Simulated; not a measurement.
# Eu4O4I4, PBE: a self-consistent calculation at fixed positions

Program: an electronic-structure code (development build), plane waves with its own PAW datasets. The cell is strained, with displaced atoms. It was generated, and needn't be a real material.

## Input

Lengths are in Å, energies in eV and positions fractional. Keys for the starting density, mixing and convergence are left out.

```yaml
crystal:
  lattice:
    - [7.987954, -0.031859, -0.100905]
    - [-0.01593, 4.004847, 0.02636]
    - [3.877909, 0.044711, 9.17067]
  atoms:
    - { symbol: Eu, position: [0.436257, 0.488158, 0.113103], spin: 7.0 }
    - { symbol: Eu, position: [0.922138, 0.496, 0.140352], spin: 7.0 }
    - { symbol: Eu, position: [0.306902, 0.994446, 0.852955], spin: 7.0 }
    - { symbol: Eu, position: [0.793024, 0.958897, 0.858935], spin: 7.0 }
    - { symbol: O, position: [0.997881, 0.013032, 0.96526] }
    - { symbol: O, position: [0.445784, 0.990992, 0.023503] }
    - { symbol: O, position: [0.238309, 0.512478, 0.962791] }
    - { symbol: O, position: [0.722598, 0.505945, 0.034994] }
    - { symbol: I, position: [0.169111, 0.552978, 0.681319] }
    - { symbol: I, position: [0.656287, 0.531696, 0.68979] }
    - { symbol: I, position: [0.057638, 0.984781, 0.364814] }
    - { symbol: I, position: [0.601568, 0.015039, 0.3323] }
kpoints:
  mp_grid: { grid: [3, 5, 2], shift: [0.5, 0.5, 0.5] }
magnetization:
  spin_polarized: true
scf:
  occupations: { method: fermi_dirac }
hamiltonian:
  pseudopotentials: { kind: paw }
  xc: pbe
basis:
  ecutwfc: 420
```

## Result

- Free energy: -67402.4330 eV per cell, -5616.8694 eV per atom (its zero depends on the PAW datasets)
- Energy extrapolated to zero smearing: -67402.1125 eV per cell
- Valence electrons: 160
- k-points at the start of the run: 15
- Spin: collinear
- Total spin moment of the cell: about 24.1 μB

Electrons near each atom are the smooth valence density's integral over a sphere (radii in Å: Eu 1.40, O 0.95, I 1.40). The spheres may overlap, only waves up to 11 Å⁻¹ are summed, and the values aren't ionic charges. The spin moments are the program's own, from other spheres that don't overlap.

| Atom | Electrons | Spin moment, μB |
|---|---|---|
| Eu 1 | 14.94 | 5.91 |
| Eu 2 | 14.71 | 6.11 |
| Eu 3 | 14.90 | 5.93 |
| Eu 4 | 14.76 | 6.17 |
| O 5 | 5.61 | -0.26 |
| O 6 | 5.70 | -0.17 |
| O 7 | 5.64 | -0.26 |
| O 8 | 5.69 | -0.16 |
| I 9 | 15.16 | -0.14 |
| I 10 | 15.21 | -0.05 |
| I 11 | 15.09 | -0.12 |
| I 12 | 15.13 | -0.11 |

Long-wave Fourier components of the smooth valence density, as its integral over the cell times exp(-iG·r), in electrons:

| h k l | d, Å | Re | Im |
|---|---|---|---|
| 0 0 1 | 9.218 | 33.2 | 6.25 |
| 1 0 0 | 7.396 | -1.07 | 2.71 |
| 1 0 1 | 7.262 | 1.80 | -2.30 |
| 1 0 -1 | 4.931 | -13.1 | -0.37 |
| 1 0 2 | 4.812 | 2.43 | 0.58 |
| 0 0 2 | 4.609 | -13.6 | 6.03 |
| 0 1 0 | 4.005 | 0.51 | 9.33 |
| 2 0 1 | 3.993 | 0.68 | -3.46 |
| 2 0 0 | 3.698 | -3.36 | -8.81 |
| 0 1 1 | 3.691 | -15.7 | -7.40 |
| 0 1 -1 | 3.656 | 2.55 | 5.43 |
| 2 0 2 | 3.631 | 15.4 | 7.38 |
| 1 -1 0 | 3.540 | 2.41 | -2.52 |
| 1 -1 1 | 3.510 | 0.28 | 2.48 |

This state isn't known to be the ground state.
